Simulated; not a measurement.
# Zn2Pb2La, r2SCAN: a self-consistent calculation at fixed positions

Program: an electronic-structure code (development build), plane waves with its own PAW datasets. The cell is a crystal's, with a point defect. It was generated, and needn't be a real material.

## Input

Lengths are in Å, energies in eV and positions fractional. Keys for the starting density, mixing and convergence are left out.

```yaml
crystal:
  lattice:
    - [-0.004588, 4.932848, 0.004446]
    - [4.944533, -0.004588, 0.017108]
    - [2.448019, 2.458425, -6.321072]
  atoms:
    - { symbol: Zn, position: [0.771171, 0.272096, 0.517015] }
    - { symbol: Pb, position: [0.288025, 0.790082, 0.492785] }
    - { symbol: La, position: [0.927632, 0.965475, 0.075133] }
    - { symbol: Zn, position: [0.357106, 0.298931, 0.244512] }
    - { symbol: Pb, position: [0.658554, 0.621118, 0.759326] }
kpoints:
  mp_grid: { grid: [4, 4, 3], shift: [0.0, 0.5, 0.0] }
magnetization:
  spin_polarized: false
scf:
  occupations: { method: fermi_dirac, width: 0.1056 }
  lower_state_search: "off"
hamiltonian:
  pseudopotentials: { kind: paw }
  xc: r2scan
basis:
  ecutwfc: 500
```

## Result

- Free energy: -36757.5376 eV per cell, -7351.5075 eV per atom (its zero depends on the PAW datasets)
- Energy extrapolated to zero smearing: -36757.4797 eV per cell
- Valence electrons: 63
- k-points at the start of the run: 24
- Spin: not polarised

Electrons near each atom are the smooth valence density's integral over a sphere (radii in Å: Zn 1.40, Pb 1.40, La 1.40). The spheres may overlap, only waves up to 11 Å⁻¹ are summed, and the values aren't ionic charges.

| Atom | Electrons |
|---|---|
| Zn 1 | 11.01 |
| Pb 2 | 12.13 |
| La 3 | 8.04 |
| Zn 4 | 11.18 |
| Pb 5 | 12.09 |

Long-wave Fourier components of the smooth valence density, as its integral over the cell times exp(-iG·r), in electrons:

| h k l | d, Å | Re | Im |
|---|---|---|---|
| 0 0 1 | 6.332 | -14.3 | -2.25 |
| 0 1 0 | 4.617 | -3.00 | -0.96 |
| 1 0 0 | 4.599 | -7.23 | 3.74 |
| 0 1 1 | 4.595 | -10.7 | -6.49 |
| 1 0 1 | 4.594 | -11.0 | 1.19 |
| 1 -1 0 | 3.495 | 3.84 | -4.26 |
| 1 1 1 | 3.489 | 4.21 | 11.4 |
| 0 1 -1 | 3.221 | 14.8 | 7.06 |
| 1 0 -1 | 3.210 | 17.7 | 1.58 |
| 1 0 2 | 3.204 | 14.1 | -1.82 |
| 0 1 2 | 3.199 | 8.61 | -0.88 |
| 0 0 2 | 3.166 | 2.19 | -4.31 |
| 1 -1 1 | 3.065 | 19.5 | -2.09 |
| 1 1 0 | 3.064 | 11.9 | -3.85 |

This state isn't known to be the ground state.
